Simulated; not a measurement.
# Ge7Pt8Se8, r2SCAN: a self-consistent calculation at fixed positions

Program: an electronic-structure code (development build), plane waves with its own PAW datasets. The cell is a crystal's, with a point defect. It was generated, and needn't be a real material.

## Input

Lengths are in Å, energies in eV and positions fractional. Keys for the starting density, mixing and convergence are left out.

```yaml
crystal:
  lattice:
    - [6.069255, -0.053048, 0.117519]
    - [0.063519, 6.140538, 5.951454]
    - [0.170621, -6.152903, 5.963984]
  atoms:
    - { symbol: Ge, position: [0.391709, 0.386408, 0.228325] }
    - { symbol: Ge, position: [0.600511, 0.977944, 0.139629] }
    - { symbol: Ge, position: [0.598729, 0.463265, 0.585245] }
    - { symbol: Ge, position: [0.10659, 0.608813, 0.442423] }
    - { symbol: Ge, position: [0.113978, 0.117391, 0.009051] }
    - { symbol: Ge, position: [0.904872, 0.215395, 0.365711] }
    - { symbol: Ge, position: [0.902774, 0.742477, 0.863583] }
    - { symbol: Pt, position: [0.015378, 0.87033, 0.144893] }
    - { symbol: Pt, position: [0.994794, 0.378165, 0.620522] }
    - { symbol: Pt, position: [0.98054, 0.358845, 0.108701] }
    - { symbol: Pt, position: [0.984359, 0.877444, 0.632806] }
    - { symbol: Pt, position: [0.473427, 0.110217, 0.361983] }
    - { symbol: Pt, position: [0.508271, 0.589449, 0.899867] }
    - { symbol: Pt, position: [0.473229, 0.609265, 0.377396] }
    - { symbol: Pt, position: [0.510606, 0.143807, 0.837023] }
    - { symbol: Se, position: [0.635591, 0.411711, 0.012796] }
    - { symbol: Se, position: [0.606121, 0.826714, 0.468252] }
    - { symbol: Se, position: [0.394522, 0.739072, 0.127029] }
    - { symbol: Se, position: [0.369349, 0.265341, 0.654446] }
    - { symbol: Se, position: [0.903348, 0.623441, 0.24971] }
    - { symbol: Se, position: [0.883302, 0.130918, 0.7519] }
    - { symbol: Se, position: [0.146652, 0.965031, 0.370585] }
    - { symbol: Se, position: [0.137556, 0.537575, 0.892807] }
kpoints:
  mp_grid: { grid: [3, 2, 2], shift: [0.0, 0.5, 0.0] }
magnetization:
  spin_polarized: false
scf:
  occupations: { method: cold, width: 0.0149 }
  lower_state_search: "off"
hamiltonian:
  pseudopotentials: { kind: paw }
  xc: r2scan
basis:
  ecutwfc: 500
```

## Result

- Free energy: -174237.4068 eV per cell, -7575.5394 eV per atom (its zero depends on the PAW datasets)
- Energy extrapolated to zero smearing: -174237.4064 eV per cell
- Valence electrons: 370
- k-points at the start of the run: 6
- Spin: not polarised

Electrons near each atom are the smooth valence density's integral over a sphere (radii in Å: Ge 1.40, Pt 1.40, Se 1.40). The spheres may overlap, only waves up to 11 Å⁻¹ are summed, and the values aren't ionic charges.

| Atom | Electrons |
|---|---|
| Ge 1 | 13.15 |
| Ge 2 | 13.04 |
| Ge 3 | 13.15 |
| Ge 4 | 13.47 |
| Ge 5 | 12.98 |
| Ge 6 | 12.77 |
| Ge 7 | 13.08 |
| Pt 8 | 17.35 |
| Pt 9 | 17.09 |
| Pt 10 | 17.30 |
| Pt 11 | 17.01 |
| Pt 12 | 17.13 |
| Pt 13 | 17.68 |
| Pt 14 | 17.67 |
| Pt 15 | 17.26 |
| Se 16 | 16.17 |
| Se 17 | 15.33 |
| Se 18 | 15.41 |
| Se 19 | 15.71 |
| Se 20 | 15.52 |
| Se 21 | 15.31 |
| Se 22 | 15.54 |
| Se 23 | 15.40 |

Long-wave Fourier components of the smooth valence density, as its integral over the cell times exp(-iG·r), in electrons:

| h k l | d, Å | Re | Im |
|---|---|---|---|
| 0 0 1 | 8.560 | 2.64 | -25.9 |
| 0 1 0 | 8.546 | -19.7 | -3.38 |
| 0 1 -1 | 6.146 | -39.5 | 6.65 |
| 1 0 0 | 6.065 | 8.72 | -0.06 |
| 0 1 1 | 5.954 | 17.6 | -8.34 |
| 1 0 1 | 5.045 | -11.3 | 10.9 |
| 1 1 0 | 4.984 | 13.9 | 10.6 |
| 1 -1 0 | 4.910 | 15.3 | -5.73 |
| 1 0 -1 | 4.858 | 14.8 | -7.71 |
| 1 -1 1 | 4.355 | 1.10 | 14.9 |
| 1 1 1 | 4.334 | -15.9 | -0.94 |
| 1 1 -1 | 4.280 | 31.7 | -1.92 |
| 0 0 2 | 4.280 | 0.06 | 6.59 |
| 0 2 0 | 4.273 | 5.21 | -10.1 |

This state isn't known to be the ground state.
